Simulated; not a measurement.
# Rb2Br6Ho, PBE: a self-consistent calculation at fixed positions

Program: an electronic-structure code (development build), plane waves with its own PAW datasets. The cell is a known structure type with other elements put in, then strained and with its atoms displaced. It was generated, and needn't be a real material.

## Input

Lengths are in Å, energies in eV and positions fractional. Keys for the starting density, mixing and convergence are left out.

```yaml
crystal:
  lattice:
    - [-0.042664, 5.249031, 5.228299]
    - [5.328642, -0.087955, 5.27359]
    - [5.305793, 5.271472, -0.065106]
  atoms:
    - { symbol: Rb, position: [0.247719, 0.23722, 0.245115] }
    - { symbol: Rb, position: [0.733776, 0.739884, 0.766316] }
    - { symbol: Br, position: [0.741716, 0.243364, 0.252401] }
    - { symbol: Br, position: [0.237265, 0.743384, 0.261108] }
    - { symbol: Br, position: [0.238982, 0.751243, 0.772281] }
    - { symbol: Br, position: [0.764986, 0.244214, 0.753348] }
    - { symbol: Br, position: [0.239312, 0.254973, 0.763259] }
    - { symbol: Br, position: [0.759033, 0.757619, 0.228708] }
    - { symbol: Ho, position: [0.017479, 0.009952, 0.98116] }
kpoints:
  mp_grid: { grid: [3, 3, 3], shift: [0.0, 0.0, 0.0] }
magnetization:
  spin_polarized: false
scf:
  occupations: { method: fermi_dirac }
  lower_state_search: "off"
hamiltonian:
  pseudopotentials: { kind: paw }
  xc: pbe
basis:
  ecutwfc: 420
```

## Result

- Free energy: -34563.5441 eV per cell, -3840.3938 eV per atom (its zero depends on the PAW datasets)
- Energy extrapolated to zero smearing: -34563.1807 eV per cell
- Valence electrons: 81
- k-points at the start of the run: 14
- Spin: not polarised

Electrons near each atom are the smooth valence density's integral over a sphere (radii in Å: Rb 1.40, Br 1.40, Ho 1.40). The spheres may overlap, only waves up to 11 Å⁻¹ are summed, and the values aren't ionic charges.

| Atom | Electrons |
|---|---|
| Rb 1 | 7.44 |
| Rb 2 | 7.43 |
| Br 3 | 6.07 |
| Br 4 | 6.08 |
| Br 5 | 6.14 |
| Br 6 | 6.12 |
| Br 7 | 6.16 |
| Br 8 | 6.06 |
| Ho 9 | 19.25 |

Long-wave Fourier components of the smooth valence density, as its integral over the cell times exp(-iG·r), in electrons:

| h k l | d, Å | Re | Im |
|---|---|---|---|
| 0 1 0 | 6.190 | 18.8 | -1.12 |
| 0 0 1 | 6.155 | 20.9 | 2.06 |
| 1 0 0 | 6.119 | 19.4 | -2.00 |
| 1 1 1 | 6.054 | 19.0 | -1.04 |
| 0 1 1 | 5.338 | 15.1 | 0.94 |
| 1 0 1 | 5.303 | 15.0 | 0.56 |
| 1 1 0 | 5.283 | 14.8 | -3.25 |
| 1 -1 0 | 3.786 | 18.0 | -0.50 |
| 0 1 -1 | 3.782 | 17.7 | -1.07 |
| 1 0 -1 | 3.762 | 17.6 | -3.18 |
| 1 2 1 | 3.748 | 17.7 | 0.41 |
| 1 1 2 | 3.739 | 17.8 | 2.83 |
| 2 1 1 | 3.704 | 17.5 | -0.26 |
| 0 2 1 | 3.228 | 12.2 | -0.13 |

This state isn't known to be the ground state.
